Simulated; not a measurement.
# NSr, r2SCAN: a self-consistent calculation at fixed positions

Program: an electronic-structure code (development build), plane waves with its own PAW datasets. The cell is a known structure type with other elements put in, at an estimated volume. It was generated, and needn't be a real material.

## Input

Lengths are in Å, energies in eV and positions fractional. Keys for the starting density, mixing and convergence are left out.

```yaml
crystal:
  lattice:
    - [0.0, 2.535273, 2.535273]
    - [2.535273, 0.0, 2.535273]
    - [2.535273, 2.535273, 0.0]
  atoms:
    - { symbol: "N", position: [0.0, 0.0, 0.0] }
    - { symbol: Sr, position: [0.5, 0.5, 0.5] }
kpoints:
  mp_grid: { grid: [6, 6, 6], shift: [0.0, 0.0, 0.0] }
magnetization:
  spin_polarized: false
scf:
  occupations: { method: fermi_dirac, width: 0.0134 }
  lower_state_search: "off"
hamiltonian:
  pseudopotentials: { kind: paw }
  xc: r2scan
basis:
  ecutwfc: 500
```

## Result

- Free energy: -3939.9624 eV per cell, -1969.9812 eV per atom (its zero depends on the PAW datasets)
- Energy extrapolated to zero smearing: -3939.9607 eV per cell
- Valence electrons: 15
- k-points at the start of the run: 16
- Spin: not polarised

Electrons near each atom are the smooth valence density's integral over a sphere (radii in Å: N 1.02, Sr 1.40). The spheres may overlap, only waves up to 11 Å⁻¹ are summed, and the values aren't ionic charges.

| Atom | Electrons |
|---|---|
| N 1 | 4.68 |
| Sr 2 | 8.28 |

Long-wave Fourier components of the smooth valence density, as the integral over the cell of the density times exp(-iG·r), in electrons:

| h k l | d, Å | Re | Im |
|---|---|---|---|
| 0 0 1 | 2.928 | -1.14 | 0.00 |
| 0 1 0 | 2.928 | -1.14 | 0.00 |
| 1 0 0 | 2.928 | -1.14 | 0.00 |
| 1 1 1 | 2.928 | -1.14 | 0.00 |
| 0 1 1 | 2.535 | 6.69 | 0.00 |
| 1 0 1 | 2.535 | 6.69 | 0.00 |
| 1 1 0 | 2.535 | 6.69 | 0.00 |
| 0 1 -1 | 1.793 | 3.24 | 0.00 |
| 1 0 -1 | 1.793 | 3.24 | 0.00 |
| 1 1 2 | 1.793 | 3.24 | 0.00 |
| 1 -1 0 | 1.793 | 3.24 | 0.00 |
| 1 2 1 | 1.793 | 3.24 | 0.00 |
| 2 1 1 | 1.793 | 3.24 | 0.00 |
| 0 1 2 | 1.529 | 0.17 | 0.00 |

This state isn't known to be the ground state.
